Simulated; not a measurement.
# Pt4Mo2Si4P2, r2SCAN: a self-consistent calculation at fixed positions

Program: an electronic-structure code (development build), plane waves with its own PAW datasets. The cell is a known structure type with other elements put in, at an estimated volume. It was generated, and needn't be a real material.

## Input

Lengths are in Å, energies in eV and positions fractional. Keys for the starting density, mixing and convergence are left out.

```yaml
crystal:
  lattice:
    - [6.666706, 0.0, 0.0]
    - [0.0, 6.666706, 0.0]
    - [0.0, 0.0, 4.005075]
  atoms:
    - { symbol: Pt, position: [0.17667, 0.67667, 0.5] }
    - { symbol: Pt, position: [0.32333, 0.17667, 0.5] }
    - { symbol: Pt, position: [0.82333, 0.32333, 0.5] }
    - { symbol: Pt, position: [0.67667, 0.82333, 0.5] }
    - { symbol: Mo, position: [0.0, 0.0, 0.0] }
    - { symbol: Mo, position: [0.5, 0.5, 0.0] }
    - { symbol: Si, position: [0.37504, 0.87504, 0.0] }
    - { symbol: Si, position: [0.12496, 0.37504, 0.0] }
    - { symbol: Si, position: [0.62496, 0.12496, 0.0] }
    - { symbol: Si, position: [0.87504, 0.62496, 0.0] }
    - { symbol: P, position: [0.0, 0.0, 0.5] }
    - { symbol: P, position: [0.5, 0.5, 0.5] }
kpoints:
  mp_grid: { grid: [3, 3, 5], shift: [0.5, 0.5, 0.0] }
magnetization:
  spin_polarized: false
scf:
  occupations: { method: fermi_dirac }
  lower_state_search: "off"
hamiltonian:
  pseudopotentials: { kind: paw }
  xc: r2scan
basis:
  ecutwfc: 500
```

## Result

- Free energy: -64149.9420 eV per cell, -5345.8285 eV per atom (its zero depends on the PAW datasets)
- Energy extrapolated to zero smearing: -64149.8318 eV per cell
- Valence electrons: 126
- k-points at the start of the run: 9
- Spin: not polarised

Electrons near each atom are the smooth valence density's integral over a sphere (radii in Å: Pt 1.40, Mo 1.40, Si 1.40, P 1.39). The spheres may overlap, only waves up to 11 Å⁻¹ are summed, and the values aren't ionic charges.

| Atom | Electrons |
|---|---|
| Pt 1 | 17.08 |
| Pt 2 | 17.08 |
| Pt 3 | 17.08 |
| Pt 4 | 17.08 |
| Mo 5 | 13.65 |
| Mo 6 | 13.65 |
| Si 7 | 3.41 |
| Si 8 | 3.41 |
| Si 9 | 3.41 |
| Si 10 | 3.41 |
| P 11 | 6.39 |
| P 12 | 6.39 |

Long-wave Fourier components of the smooth valence density, as its integral over the cell times exp(-iG·r), in electrons:

| h k l | d, Å | Re | Im |
|---|---|---|---|
| 1 1 0 | 4.714 | 12.0 | 0.00 |
| 1 -1 0 | 4.714 | 12.0 | 0.00 |
| 0 0 1 | 4.005 | -31.7 | 0.00 |
| 0 2 0 | 3.333 | -7.12 | 0.00 |
| 2 0 0 | 3.333 | -7.12 | 0.00 |
| 1 1 1 | 3.052 | 18.8 | 0.00 |
| 1 1 -1 | 3.052 | 18.8 | 0.00 |
| 1 -1 1 | 3.052 | 18.8 | 0.00 |
| 1 -1 -1 | 3.052 | 18.8 | 0.00 |
| 1 2 0 | 2.981 | -28.1 | 0.00 |
| 1 -2 0 | 2.981 | 28.1 | 0.00 |
| 2 1 0 | 2.981 | 28.1 | 0.00 |
| 2 -1 0 | 2.981 | -28.1 | 0.00 |
| 0 2 1 | 2.562 | 33.0 | 0.00 |

This state isn't known to be the ground state.
